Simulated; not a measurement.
# Cl6K2Mn, a composed functional: a self-consistent calculation at fixed positions

Program: an electronic-structure code (development build), plane waves with its own PAW datasets. The cell is strained, with displaced atoms. It was generated, and needn't be a real material.

## Input

Lengths are in Å, energies in eV and positions fractional. Keys for the starting density, mixing and convergence are left out.

```yaml
crystal:
  lattice:
    - [0.079149, 4.858581, 4.863207]
    - [4.95157, 0.071295, 4.871062]
    - [4.922099, 4.836965, 0.100765]
  atoms:
    - { symbol: Cl, position: [0.713407, 0.262177, 0.279547] }
    - { symbol: Cl, position: [0.261119, 0.732763, 0.239289] }
    - { symbol: Cl, position: [0.198903, 0.761656, 0.778135] }
    - { symbol: Cl, position: [0.739837, 0.274015, 0.744867] }
    - { symbol: Cl, position: [0.234978, 0.202266, 0.799069] }
    - { symbol: Cl, position: [0.778314, 0.771102, 0.201513] }
    - { symbol: K, position: [0.218992, 0.250594, 0.257942] }
    - { symbol: K, position: [0.75926, 0.804009, 0.734967] }
    - { symbol: Mn, position: [0.018619, 0.938348, 0.063233] }
kpoints:
  mp_grid: { grid: [3, 3, 3], shift: [0.0, 0.0, 0.0] }
magnetization:
  spin_polarized: false
scf:
  occupations: { method: fermi_dirac }
  lower_state_search: "off"
hamiltonian:
  pseudopotentials: { kind: paw }
  xc: { exchange: { rpw86: 0.43, rpbe: 0.57 }, correlation: lyp }
basis:
  ecutwfc: 420
```

## Result

- Free energy: -13558.3591 eV per cell, -1506.4843 eV per atom (its zero depends on the PAW datasets)
- Energy extrapolated to zero smearing: -13558.1719 eV per cell
- Valence electrons: 75
- k-points at the start of the run: 14
- Spin: not polarised

Electrons near each atom are the smooth valence density's integral over a sphere (radii in Å: Cl 1.28, K 1.40, Mn 1.40). The spheres may overlap, only waves up to 11 Å⁻¹ are summed, and the values aren't ionic charges.

| Atom | Electrons |
|---|---|
| Cl 1 | 6.15 |
| Cl 2 | 6.32 |
| Cl 3 | 6.21 |
| Cl 4 | 6.13 |
| Cl 5 | 6.20 |
| Cl 6 | 6.32 |
| K 7 | 7.80 |
| K 8 | 7.82 |
| Mn 9 | 14.97 |

Long-wave Fourier components of the smooth valence density, as the integral over the cell of the density times exp(-iG·r), in electrons:

| h k l | d, Å | Re | Im |
|---|---|---|---|
| 1 1 1 | 5.687 | 10.7 | -1.32 |
| 0 1 0 | 5.576 | 15.5 | 4.48 |
| 1 0 0 | 5.566 | 16.1 | -1.19 |
| 0 0 1 | 5.531 | 14.6 | -4.83 |
| 0 1 1 | 4.896 | 10.0 | 5.85 |
| 1 1 0 | 4.815 | 10.4 | 6.17 |
| 1 0 1 | 4.811 | 7.98 | -7.47 |
| 1 2 1 | 3.472 | 12.6 | -0.26 |
| 1 1 2 | 3.449 | 12.1 | -5.26 |
| 2 1 1 | 3.437 | 12.7 | -0.64 |
| 1 -1 0 | 3.415 | 12.7 | -6.80 |
| 1 0 -1 | 3.396 | 14.8 | -0.24 |
| 0 1 -1 | 3.371 | 11.2 | 6.56 |
| 1 2 2 | 2.975 | 14.9 | -2.13 |

This state isn't known to be the ground state. Spin polarisation was switched off, and a magnetic state may lie much lower.
